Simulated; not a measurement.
# Rh2Er2, PBE: a self-consistent calculation at fixed positions

Program: an electronic-structure code (development build), plane waves with its own PAW datasets. The cell is a known structure type with other elements put in, at an estimated volume. It was generated, and needn't be a real material.

## Input

Lengths are in Å, energies in eV and positions fractional. Keys for the starting density, mixing and convergence are left out.

```yaml
crystal:
  lattice:
    - [3.32716403, 3.32716403, 0.0]
    - [3.32716403, -3.32716403, 0.0]
    - [0.0, 0.0, 3.32716403]
  atoms:
    - { symbol: Rh, position: [0.0, 0.5, 0.5] }
    - { symbol: Rh, position: [0.5, 0.0, 0.5] }
    - { symbol: Er, position: [0.0, 0.0, 0.0] }
    - { symbol: Er, position: [0.5, 0.5, 0.0] }
kpoints:
  mp_grid: { grid: [4, 4, 5], shift: [0.5, 0.5, 0.0] }
magnetization:
  spin_polarized: true
scf:
  occupations: { method: fermi_dirac }
hamiltonian:
  pseudopotentials: { kind: paw }
  xc: pbe
basis:
  ecutwfc: 420
```

## Result

- Free energy: -36983.1448 eV per cell, -9245.7862 eV per atom (its zero depends on the PAW datasets)
- Energy extrapolated to zero smearing: -36983.0504 eV per cell
- Valence electrons: 78
- k-points at the start of the run: 40 (the crystal's symmetry wasn't imposed)
- Spin: collinear
- Total spin moment of the cell: about 5.5 μB

Electrons near each atom are the smooth valence density's integral over a sphere (radii in Å: Rh 1.40, Er 1.40). The spheres may overlap, only waves up to 11 Å⁻¹ are summed, and the values aren't ionic charges. The spin moments are the program's own, from other spheres that don't overlap.

| Atom | Electrons | Spin moment, μB |
|---|---|---|
| Rh 1 | 16.31 | 0.05 |
| Rh 2 | 16.31 | 0.05 |
| Er 3 | 20.14 | 2.70 |
| Er 4 | 20.14 | 2.71 |

Long-wave Fourier components of the smooth valence density, as its integral over the cell times exp(-iG·r), in electrons:

| h k l | d, Å | Re | Im |
|---|---|---|---|
| 1 1 0 | 3.327 | 7.53 | 0.00 |
| 0 0 1 | 3.327 | 7.55 | 0.00 |
| 1 -1 0 | 3.327 | 7.53 | 0.00 |
| 0 2 0 | 2.353 | 40.7 | 0.00 |
| 1 1 1 | 2.353 | 40.6 | 0.00 |
| 1 1 -1 | 2.353 | 40.6 | 0.00 |
| 1 -1 1 | 2.353 | 40.6 | 0.00 |
| 1 -1 -1 | 2.353 | 40.6 | 0.00 |
| 2 0 0 | 2.353 | 40.7 | 0.00 |
| 2 0 1 | 1.921 | 6.99 | 0.00 |
| 2 0 -1 | 1.921 | 6.99 | 0.00 |
| 0 2 1 | 1.921 | 6.99 | 0.00 |
| 0 2 -1 | 1.921 | 6.99 | 0.00 |
| 2 2 0 | 1.664 | 25.3 | 0.00 |

This state isn't known to be the ground state. An open f shell has many self-consistent states, and a run often ends in a higher one.
